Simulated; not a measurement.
# In2LiRu, HSE06: a self-consistent calculation at fixed positions

Program: an electronic-structure code (development build), plane waves with its own PAW datasets. The cell is strained, with displaced atoms. It was generated, and needn't be a real material.

## Input

Lengths are in Å, energies in eV and positions fractional. Keys for the starting density, mixing and convergence are left out.

```yaml
crystal:
  lattice:
    - [-0.009548, 3.243625, 3.20187]
    - [3.230956, 0.001566, 3.190756]
    - [3.273848, 3.275402, -0.041326]
  atoms:
    - { symbol: In, position: [0.328576, 0.158384, 0.235462] }
    - { symbol: In, position: [0.656503, 0.738106, 0.752417] }
    - { symbol: Li, position: [0.078836, 0.030288, 0.993212] }
    - { symbol: Ru, position: [0.481762, 0.47036, 0.53206], spin: 2.0 }
kpoints:
  mp_grid: { grid: [5, 5, 5], shift: [0, 0, 0] }
magnetization:
  spin_polarized: true
scf:
  occupations: { method: fermi_dirac, width: 0.0152 }
hamiltonian:
  pseudopotentials: { kind: paw }
  xc: hse06
basis:
  ecutwfc: 420
```

## Result

- Free energy: -17287.6267 eV per cell, -4321.9067 eV per atom (its zero depends on the PAW datasets)
- Energy extrapolated to zero smearing: -17287.6262 eV per cell
- Valence electrons: 45
- k-points at the start of the run: 63
- Spin: collinear, with every site's spin moment under 0.01 μB

Electrons near each atom are the smooth valence density's integral over a sphere (radii in Å: In 1.40, Li 1.40, Ru 1.40). The spheres may overlap, only waves up to 11 Å⁻¹ are summed, and the values aren't ionic charges.

| Atom | Electrons |
|---|---|
| In 1 | 11.68 |
| In 2 | 11.72 |
| Li 3 | 3.22 |
| Ru 4 | 15.30 |

Long-wave Fourier components of the smooth valence density, as its integral over the cell times exp(-iG·r), in electrons:

| h k l | d, Å | Re | Im |
|---|---|---|---|
| 0 0 1 | 3.791 | -8.34 | 2.51 |
| 1 0 0 | 3.742 | -18.8 | -2.81 |
| 1 1 1 | 3.727 | -6.01 | -0.74 |
| 0 1 0 | 3.724 | -5.09 | -1.12 |
| 1 0 1 | 3.259 | -2.08 | -3.02 |
| 0 1 1 | 3.257 | -2.04 | -5.97 |
| 1 1 0 | 3.217 | -2.94 | -3.79 |
| 1 1 2 | 2.315 | 18.6 | 3.25 |
| 1 0 -1 | 2.307 | 17.6 | 1.48 |
| 0 1 -1 | 2.300 | 18.8 | 5.47 |
| 1 -1 0 | 2.292 | 16.2 | -3.19 |
| 2 1 1 | 2.279 | 14.7 | 3.60 |
| 1 2 1 | 2.270 | 16.0 | 8.28 |
| 0 1 2 | 1.978 | -7.08 | -0.18 |

This state isn't known to be the ground state.
